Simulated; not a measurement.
# Cu2F2, r2SCAN +U: a self-consistent calculation at fixed positions

Program: an electronic-structure code (development build), plane waves with its own PAW datasets. The cell matches entry 9008843 of the Crystallography Open Database, at 1.004 times its volume per atom.

## Input

Lengths are in Å, energies in eV and positions fractional. Keys for the starting density, mixing and convergence are left out.

```yaml
crystal:
  lattice:
    - [2.13023215, 2.13023215, 4.2604643]
    - [-2.13023215, 2.13023215, 0.0]
    - [2.13023215, 2.13023215, 0.0]
  atoms:
    - { symbol: Cu, position: [0.0, 0.0, 0.0] }
    - { symbol: Cu, position: [0.5, 0.5, 0.0] }
    - { symbol: F, position: [0.25, 0.0, 0.25] }
    - { symbol: F, position: [0.75, 0.5, 0.25] }
kpoints:
  mp_grid: { grid: [4, 6, 7], shift: [0.0, 0.5, 0.0] }
magnetization:
  spin_polarized: true
scf:
  occupations: { method: fermi_dirac, width: 0.0907 }
hamiltonian:
  pseudopotentials: { kind: paw }
  xc: r2scan
  hubbard:
    projectors: all-electron-ortho-atomic
    sites: [{ species: Cu, l: d, u_eff: 2.19 }]
basis:
  ecutwfc: 500
```

## Result

- Free energy: -14877.4565 eV per cell, -3719.3641 eV per atom (its zero depends on the PAW datasets)
- Energy extrapolated to zero smearing: -14877.4429 eV per cell
- Valence electrons: 52
- k-points at the start of the run: 45
- Spin: collinear, with every site's spin moment under 0.01 μB

Electrons near each atom are the smooth valence density's integral over a sphere (radii in Å: Cu 1.40, F 0.96). The spheres may overlap, only waves up to 11 Å⁻¹ are summed, and the values aren't ionic charges.

| Atom | Electrons |
|---|---|
| Cu 1 | 19.72 |
| Cu 2 | 19.72 |
| F 3 | 6.88 |
| F 4 | 6.88 |

Long-wave Fourier components of the smooth valence density, as its integral over the cell times exp(-iG·r), in electrons:

| h k l | d, Å | Re | Im |
|---|---|---|---|
| 0 0 1 | 2.460 | 26.6 | -9.58 |
| 1 1 0 | 2.460 | 26.6 | -9.58 |
| 1 -1 0 | 2.460 | 26.6 | -9.58 |
| 2 0 1 | 2.460 | 26.6 | 9.58 |
| 1 1 1 | 2.130 | 15.7 | 0.00 |
| 1 -1 1 | 2.130 | 15.7 | 0.00 |
| 2 0 0 | 2.130 | 15.7 | 0.00 |
| 3 1 1 | 1.506 | 23.0 | 0.00 |
| 3 -1 1 | 1.506 | 23.0 | 0.00 |
| 0 2 0 | 1.506 | 23.0 | 0.00 |
| 1 1 -1 | 1.506 | 23.0 | 0.00 |
| 1 -1 -1 | 1.506 | 23.0 | 0.00 |
| 2 0 2 | 1.506 | 23.0 | 0.00 |
| 0 2 1 | 1.285 | 14.2 | -3.98 |

This state isn't known to be the ground state.
